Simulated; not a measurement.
# Si2Al3Dy2, r2SCAN +U: a self-consistent calculation at fixed positions

Program: an electronic-structure code (development build), plane waves with its own PAW datasets. The cell is strained, with displaced atoms. It was generated, and needn't be a real material.

## Input

Lengths are in Å, energies in eV and positions fractional. Keys for the starting density, mixing and convergence are left out.

```yaml
crystal:
  lattice:
    - [-0.13387, 3.975453, 0.008014]
    - [5.142918, -2.156146, 0.131139]
    - [1.08079, -0.054437, -6.568214]
  atoms:
    - { symbol: Si, position: [0.086741, 0.165185, 0.360865] }
    - { symbol: Si, position: [0.907523, 0.81176, 0.646976] }
    - { symbol: Al, position: [0.331185, 0.621468, 0.863187] }
    - { symbol: Al, position: [0.699568, 0.384978, 0.135561] }
    - { symbol: Dy, position: [0.626275, 0.242937, 0.674086], spin: 5.0 }
    - { symbol: Dy, position: [0.366264, 0.744935, 0.329628], spin: -5.0 }
    - { symbol: Al, position: [0.996641, 0.001003, 0.005111] }
kpoints:
  mp_grid: { grid: [5, 4, 3], shift: [0.5, 0.0, 0.0] }
magnetization:
  spin_polarized: true
scf:
  occupations: { method: fermi_dirac }
hamiltonian:
  pseudopotentials: { kind: paw }
  xc: r2scan
  hubbard:
    projectors: all-electron-ortho-atomic
    sites: [{ species: Dy, l: f, u_eff: 2.27 }]
basis:
  ecutwfc: 500
```

## Result

- Free energy: -24139.0285 eV per cell, -3448.4326 eV per atom (its zero depends on the PAW datasets)
- Energy extrapolated to zero smearing: -24138.9963 eV per cell
- Valence electrons: 57
- k-points at the start of the run: 31
- Spin: collinear
- Total spin moment of the cell: about 0.0 μB

Electrons near each atom are the smooth valence density's integral over a sphere (radii in Å: Si 1.40, Al 1.40, Dy 1.40). The spheres may overlap, only waves up to 11 Å⁻¹ are summed, and the values aren't ionic charges. The spin moments are the program's own, from other spheres that don't overlap.

| Atom | Electrons | Spin moment, μB |
|---|---|---|
| Si 1 | 3.55 | 0.00 |
| Si 2 | 3.57 | 0.00 |
| Al 3 | 2.13 | 0.00 |
| Al 4 | 2.07 | 0.00 |
| Dy 5 | 17.85 | 5.07 |
| Dy 6 | 17.85 | -5.08 |
| Al 7 | 2.06 | 0.00 |

Long-wave Fourier components of the smooth valence density, as its integral over the cell times exp(-iG·r), in electrons:

| h k l | d, Å | Re | Im |
|---|---|---|---|
| 0 0 1 | 6.595 | -15.6 | 0.23 |
| 0 1 0 | 5.022 | 1.64 | 0.22 |
| 0 1 1 | 4.285 | 21.6 | 0.51 |
| 1 -1 0 | 3.776 | -17.7 | 0.22 |
| 0 1 -1 | 3.758 | -23.0 | -1.09 |
| 1 0 0 | 3.611 | -16.3 | -0.30 |
| 1 -1 -1 | 3.361 | -8.19 | 0.09 |
| 0 0 2 | 3.297 | -15.0 | 0.34 |
| 1 0 1 | 3.226 | -9.75 | -0.16 |
| 1 -1 1 | 3.199 | 23.8 | -0.52 |
| 1 0 -1 | 3.112 | 23.9 | 1.01 |
| 0 1 2 | 2.946 | -18.9 | -0.29 |
| 1 -2 0 | 2.646 | 15.6 | -0.80 |
| 0 1 -2 | 2.599 | 17.5 | 0.95 |

This state isn't known to be the ground state. An open f shell has many self-consistent states, and a run often ends in a higher one.
